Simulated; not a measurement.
# In2Na2, a composed functional: a self-consistent calculation at fixed positions

Program: an electronic-structure code (development build), plane waves with its own PAW datasets. The cell matches entry 1538895 of the Crystallography Open Database, at 1.021 times its volume per atom.

## Input

Lengths are in Å, energies in eV and positions fractional. Keys for the starting density, mixing and convergence are left out.

```yaml
crystal:
  lattice:
    - [0.0, 3.691179, 3.691179]
    - [3.691179, 0.0, 3.691179]
    - [3.691179, 3.691179, 0.0]
  atoms:
    - { symbol: In, position: [0.0, 0.0, 0.0] }
    - { symbol: In, position: [0.25, 0.25, 0.25] }
    - { symbol: Na, position: [0.5, 0.5, 0.5] }
    - { symbol: Na, position: [0.75, 0.75, 0.75] }
kpoints:
  mp_grid: { grid: [3, 3, 3], shift: [0, 0, 0] }
magnetization:
  spin_polarized: false
scf:
  occupations: { method: fermi_dirac, width: 0.0274 }
hamiltonian:
  pseudopotentials: { kind: paw }
  xc: { exchange: pbe, correlation: pbe, exx: { coeff: 0.312 } }
basis:
  ecutwfc: 420
```

## Result

The hybrid ran on the mesh above. Its free energy and density were then corrected to a 4×4×4 mesh, by adding the change that a PBE run showed between the two meshes.

- Free energy: -14177.5644 eV per cell, -3544.3911 eV per atom (its zero depends on the PAW datasets)
- Valence electrons: 44
- k-points at the start of the run: 4
- Spin: not polarised

Electrons near each atom are the smooth valence density's integral over a sphere (radii in Å: In 1.40, Na 1.40). The spheres may overlap, only waves up to 11 Å⁻¹ are summed, and the values aren't ionic charges.

| Atom | Electrons |
|---|---|
| In 1 | 11.39 |
| In 2 | 11.39 |
| Na 3 | 8.28 |
| Na 4 | 8.28 |

Long-wave Fourier components of the smooth valence density, as its integral over the cell times exp(-iG·r), in electrons:

| h k l | d, Å | Re | Im |
|---|---|---|---|
| 0 1 0 | 4.262 | 2.25 | -2.25 |
| 1 0 0 | 4.262 | 2.25 | -2.25 |
| 0 0 1 | 4.262 | 2.25 | -2.25 |
| 1 1 1 | 4.262 | 2.25 | 2.25 |
| 0 1 -1 | 2.610 | 25.6 | 0.00 |
| 1 0 -1 | 2.610 | 25.6 | 0.00 |
| 1 -1 0 | 2.610 | 25.6 | 0.00 |
| 1 1 2 | 2.610 | 25.6 | 0.00 |
| 1 2 1 | 2.610 | 25.6 | 0.00 |
| 2 1 1 | 2.610 | 25.6 | 0.00 |
| 0 2 1 | 2.226 | -0.32 | -0.32 |
| 1 1 -1 | 2.226 | -0.32 | 0.32 |
| 1 2 0 | 2.226 | -0.32 | -0.32 |
| 1 -1 1 | 2.226 | -0.32 | 0.32 |

This state isn't known to be the ground state.
